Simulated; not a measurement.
# RuSc, PBEsol: a self-consistent calculation at fixed positions

Program: an electronic-structure code (development build), plane waves with its own PAW datasets. The cell is a known structure type with other elements put in, at an estimated volume. It was generated, and needn't be a real material.

## Input

Lengths are in Å, energies in eV and positions fractional. Keys for the starting density, mixing and convergence are left out.

```yaml
crystal:
  lattice:
    - [3.250816, 0.0, 0.0]
    - [0.0, 3.250816, 0.0]
    - [0.0, 0.0, 3.250816]
  atoms:
    - { symbol: Ru, position: [0.5, 0.5, 0.5] }
    - { symbol: Sc, position: [0.0, 0.0, 0.0] }
kpoints:
  mp_grid: { grid: [6, 6, 6], shift: [0.5, 0.5, 0.5] }
magnetization:
  spin_polarized: false
scf:
  occupations: { method: fermi_dirac, width: 0.0322 }
  lower_state_search: "off"
hamiltonian:
  pseudopotentials: { kind: paw }
  xc: pbesol
basis:
  ecutwfc: 420
```

## Result

- Free energy: -7928.6569 eV per cell, -3964.3284 eV per atom (its zero depends on the PAW datasets)
- Energy extrapolated to zero smearing: -7928.6474 eV per cell
- Valence electrons: 27
- k-points at the start of the run: 10
- Spin: not polarised

Electrons near each atom are the smooth valence density's integral over a sphere (radii in Å: Ru 1.40, Sc 1.40). The spheres may overlap, only waves up to 11 Å⁻¹ are summed, and the values aren't ionic charges.

| Atom | Electrons |
|---|---|
| Ru 1 | 15.09 |
| Sc 2 | 9.78 |

Long-wave Fourier components of the smooth valence density, as its integral over the cell times exp(-iG·r), in electrons:

| h k l | d, Å | Re | Im |
|---|---|---|---|
| 0 0 1 | 3.251 | -3.60 | 0.00 |
| 0 1 0 | 3.251 | -3.60 | 0.00 |
| 1 0 0 | 3.251 | -3.60 | 0.00 |
| 0 1 1 | 2.299 | 12.0 | 0.00 |
| 0 1 -1 | 2.299 | 12.0 | 0.00 |
| 1 0 1 | 2.299 | 12.0 | 0.00 |
| 1 0 -1 | 2.299 | 12.0 | 0.00 |
| 1 1 0 | 2.299 | 12.0 | 0.00 |
| 1 -1 0 | 2.299 | 12.0 | 0.00 |
| 1 1 1 | 1.877 | -1.43 | 0.00 |
| 1 1 -1 | 1.877 | -1.43 | 0.00 |
| 1 -1 1 | 1.877 | -1.43 | 0.00 |
| 1 -1 -1 | 1.877 | -1.43 | 0.00 |
| 0 0 2 | 1.625 | 6.58 | 0.00 |

This state isn't known to be the ground state.
